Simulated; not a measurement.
# Pd2DyGa3, a composed functional +U: a self-consistent calculation at fixed positions

Program: an electronic-structure code (development build), plane waves with its own PAW datasets. The cell is a known structure type with other elements put in, then strained and with its atoms displaced. It was generated, and needn't be a real material.

## Input

Lengths are in Å, energies in eV and positions fractional. Keys for the starting density, mixing and convergence are left out.

```yaml
crystal:
  lattice:
    - [5.447233, -0.005845, 0.00224]
    - [-2.728678, 4.741231, -0.003761]
    - [0.001766, -0.002403, 4.300592]
  atoms:
    - { symbol: Pd, position: [0.339793, 0.691536, 0.975393] }
    - { symbol: Pd, position: [0.61757, 0.312092, 0.998122] }
    - { symbol: Dy, position: [0.053982, 0.029306, 0.039909] }
    - { symbol: Ga, position: [0.528023, 0.994694, 0.515311] }
    - { symbol: Ga, position: [0.431566, 0.484841, 0.531872] }
    - { symbol: Ga, position: [0.998766, 0.516978, 0.509711] }
kpoints:
  mp_grid: { grid: [4, 4, 4], shift: [0.5, 0.0, 0.0] }
magnetization:
  spin_polarized: false
scf:
  occupations: { method: gaussian, width: 0.1409 }
hamiltonian:
  pseudopotentials: { kind: paw }
  xc: { exchange: pbe, correlation: pbe }
  hubbard: { projectors: atomic, sites: [{ species: Dy, l: f, u_eff: 3.17 }] }
basis:
  ecutwfc: 420
```

## Result

- Free energy: -35898.1026 eV per cell, -5983.0171 eV per atom (its zero depends on the PAW datasets)
- Energy extrapolated to zero smearing: -35898.0736 eV per cell
- Valence electrons: 95
- k-points at the start of the run: 32
- Spin: not polarised

Electrons near each atom are the smooth valence density's integral over a sphere (radii in Å: Pd 1.40, Dy 1.40, Ga 1.40). The spheres may overlap, only waves up to 11 Å⁻¹ are summed, and the values aren't ionic charges.

| Atom | Electrons |
|---|---|
| Pd 1 | 17.48 |
| Pd 2 | 17.34 |
| Dy 3 | 17.92 |
| Ga 4 | 12.21 |
| Ga 5 | 12.30 |
| Ga 6 | 12.13 |

Eigenvalues of the Hubbard occupation matrices (for one spin):

- Dy 3 4f: 0.01 0.01 0.90 0.99 0.99 0.99 1.00

Long-wave Fourier components of the smooth valence density, as its integral over the cell times exp(-iG·r), in electrons:

| h k l | d, Å | Re | Im |
|---|---|---|---|
| 0 1 0 | 4.738 | -6.11 | -2.37 |
| 1 -1 0 | 4.727 | -9.40 | 0.09 |
| 1 0 0 | 4.718 | -13.7 | -10.5 |
| 0 0 1 | 4.301 | 12.1 | 2.34 |
| 0 1 -1 | 3.186 | 14.9 | 2.68 |
| 1 -1 1 | 3.183 | 8.41 | -11.8 |
| 0 1 1 | 3.183 | 10.6 | -8.31 |
| 1 -1 -1 | 3.179 | 13.6 | -3.56 |
| 1 0 1 | 3.179 | 5.76 | -10.4 |
| 1 0 -1 | 3.178 | 3.71 | 2.10 |
| 1 -2 0 | 2.735 | 24.6 | 5.60 |
| 1 1 0 | 2.730 | 20.8 | 3.01 |
| 2 -1 0 | 2.724 | 23.8 | -10.0 |
| 0 2 0 | 2.369 | 19.4 | -3.12 |

This state isn't known to be the ground state.
